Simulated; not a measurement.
# NaBa2ReO6, a composed functional: a self-consistent calculation at fixed positions

Program: an electronic-structure code (development build), plane waves with its own PAW datasets. The cell is strained, with displaced atoms. It was generated, and needn't be a real material.

## Input

Lengths are in Å, energies in eV and positions fractional. Keys for the starting density, mixing and convergence are left out.

```yaml
crystal:
  lattice:
    - [-0.080886, 4.1884, 4.170327]
    - [4.088792, -0.077611, 4.167052]
    - [4.01681, 4.113142, -0.005629]
  atoms:
    - { symbol: Na, position: [0.47809, 0.487477, 0.542678] }
    - { symbol: Ba, position: [0.249794, 0.230219, 0.270153] }
    - { symbol: Ba, position: [0.743804, 0.75422, 0.746077] }
    - { symbol: Re, position: [0.991631, 0.031938, 0.990251] }
    - { symbol: O, position: [0.788635, 0.248129, 0.245715] }
    - { symbol: O, position: [0.252061, 0.784351, 0.219222] }
    - { symbol: O, position: [0.229856, 0.786621, 0.77283] }
    - { symbol: O, position: [0.783343, 0.185273, 0.805942] }
    - { symbol: O, position: [0.217547, 0.209528, 0.765737] }
    - { symbol: O, position: [0.75082, 0.774148, 0.219472] }
kpoints:
  mp_grid: { grid: [4, 4, 4], shift: [0.5, 0.0, 0.0] }
magnetization:
  spin_polarized: false
scf:
  occupations: { method: fermi_dirac }
  lower_state_search: "off"
hamiltonian:
  pseudopotentials: { kind: paw }
  xc: { exchange: r2scan, correlation: pbesol }
basis:
  ecutwfc: 500
```

## Result

- Free energy: -27760.5999 eV per cell, -2776.0600 eV per atom (its zero depends on the PAW datasets)
- Energy extrapolated to zero smearing: -27760.5999 eV per cell
- Valence electrons: 80
- k-points at the start of the run: 32
- Spin: not polarised

Electrons near each atom are the smooth valence density's integral over a sphere (radii in Å: Na 1.40, Ba 1.40, Re 1.40, O 0.95). The spheres may overlap, only waves up to 11 Å⁻¹ are summed, and the values aren't ionic charges.

| Atom | Electrons |
|---|---|
| Na 1 | 8.62 |
| Ba 2 | 7.36 |
| Ba 3 | 7.35 |
| Re 4 | 15.53 |
| O 5 | 5.73 |
| O 6 | 5.69 |
| O 7 | 5.78 |
| O 8 | 5.98 |
| O 9 | 5.95 |
| O 10 | 5.68 |

Long-wave Fourier components of the smooth valence density, as its integral over the cell times exp(-iG·r), in electrons:

| h k l | d, Å | Re | Im |
|---|---|---|---|
| 1 0 0 | 4.854 | 7.49 | -0.66 |
| 0 1 0 | 4.849 | 11.1 | -2.13 |
| 0 0 1 | 4.737 | 8.10 | 2.22 |
| 1 1 1 | 4.729 | 6.11 | -0.30 |
| 1 0 1 | 4.187 | 18.2 | 2.71 |
| 1 1 0 | 4.171 | 17.5 | -4.14 |
| 0 1 1 | 4.091 | 17.5 | 0.14 |
| 1 -1 0 | 2.982 | 13.2 | 3.88 |
| 0 1 -1 | 2.956 | 13.4 | -0.91 |
| 2 1 1 | 2.954 | 12.6 | -2.66 |
| 1 0 -1 | 2.924 | 11.8 | 2.24 |
| 1 2 1 | 2.918 | 12.6 | -0.72 |
| 1 1 2 | 2.874 | 12.0 | 3.60 |
| 2 0 1 | 2.545 | 0.05 | 1.88 |

This state isn't known to be the ground state.
